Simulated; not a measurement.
# Hg2Pd4, PBE with spin-orbit coupling: a self-consistent calculation at fixed positions

Program: an electronic-structure code (development build), plane waves with its own PAW datasets. The cell is a known structure type with other elements put in, at an estimated volume. It was generated, and needn't be a real material.

## Input

Lengths are in Å, energies in eV and positions fractional. Keys for the starting density, mixing and convergence are left out.

```yaml
crystal:
  lattice:
    - [3.45338725, 0.0, 0.0]
    - [0.0, 3.45338725, 0.0]
    - [0.0, 0.0, 9.82832462]
  atoms:
    - { symbol: Hg, position: [0.25, 0.75, 0.25] }
    - { symbol: Hg, position: [0.75, 0.25, 0.75] }
    - { symbol: Pd, position: [0.25, 0.25, 0.3898], spin: 1, spin_axis: [0.0, 0.0, 1.0] }
    - { symbol: Pd, position: [0.25, 0.25, 0.8898], spin: 1, spin_axis: [0.0, 0.0, 1.0] }
    - { symbol: Pd, position: [0.75, 0.75, 0.6102], spin: 1, spin_axis: [0.0, 0.0, 1.0] }
    - { symbol: Pd, position: [0.75, 0.75, 0.1102], spin: 1, spin_axis: [0.0, 0.0, 1.0] }
kpoints:
  mp_grid: { grid: [5, 5, 2], shift: [0.5, 0.5, 0.5] }
magnetization:
  noncollinear: true
  spin_orbit: true
scf:
  occupations: { method: fermi_dirac, width: 0.0463 }
hamiltonian:
  pseudopotentials: { kind: paw_fr }
  xc: pbe
basis:
  ecutwfc: 420
```

## Result

- Free energy: -55594.3379 eV per cell, -9265.7230 eV per atom (its zero depends on the PAW datasets)
- Energy extrapolated to zero smearing: -55594.3187 eV per cell
- Valence electrons: 112
- k-points at the start of the run: 6
- Spin: spinor wavefunctions, with every site's spin moment under 0.01 μB

Electrons near each atom are the smooth valence density's integral over a sphere (radii in Å: Hg 1.40, Pd 1.40). The spheres may overlap, only waves up to 11 Å⁻¹ are summed, and the values aren't ionic charges.

| Atom | Electrons |
|---|---|
| Hg 1 | 19.78 |
| Hg 2 | 19.78 |
| Pd 3 | 17.74 |
| Pd 4 | 17.74 |
| Pd 5 | 17.74 |
| Pd 6 | 17.74 |

Long-wave Fourier components of the smooth valence density, as its integral over the cell times exp(-iG·r), in electrons:

| h k l | d, Å | Re | Im |
|---|---|---|---|
| 0 0 2 | 4.914 | -21.8 | 0.00 |
| 0 1 1 | 3.258 | 26.5 | 0.00 |
| 0 1 -1 | 3.258 | -26.5 | 0.00 |
| 1 0 1 | 3.258 | -26.5 | 0.00 |
| 1 0 -1 | 3.258 | 26.5 | 0.00 |
| 0 1 2 | 2.825 | 43.6 | 0.00 |
| 0 1 -2 | 2.825 | -43.6 | 0.00 |
| 1 0 2 | 2.825 | 43.6 | 0.00 |
| 1 0 -2 | 2.825 | -43.6 | 0.00 |
| 0 0 4 | 2.457 | -15.8 | 0.00 |
| 1 1 0 | 2.442 | -18.1 | 0.00 |
| 1 -1 0 | 2.442 | 18.1 | 0.00 |
| 0 1 3 | 2.377 | -19.7 | 0.00 |
| 0 1 -3 | 2.377 | 19.7 | 0.00 |

This state isn't known to be the ground state.
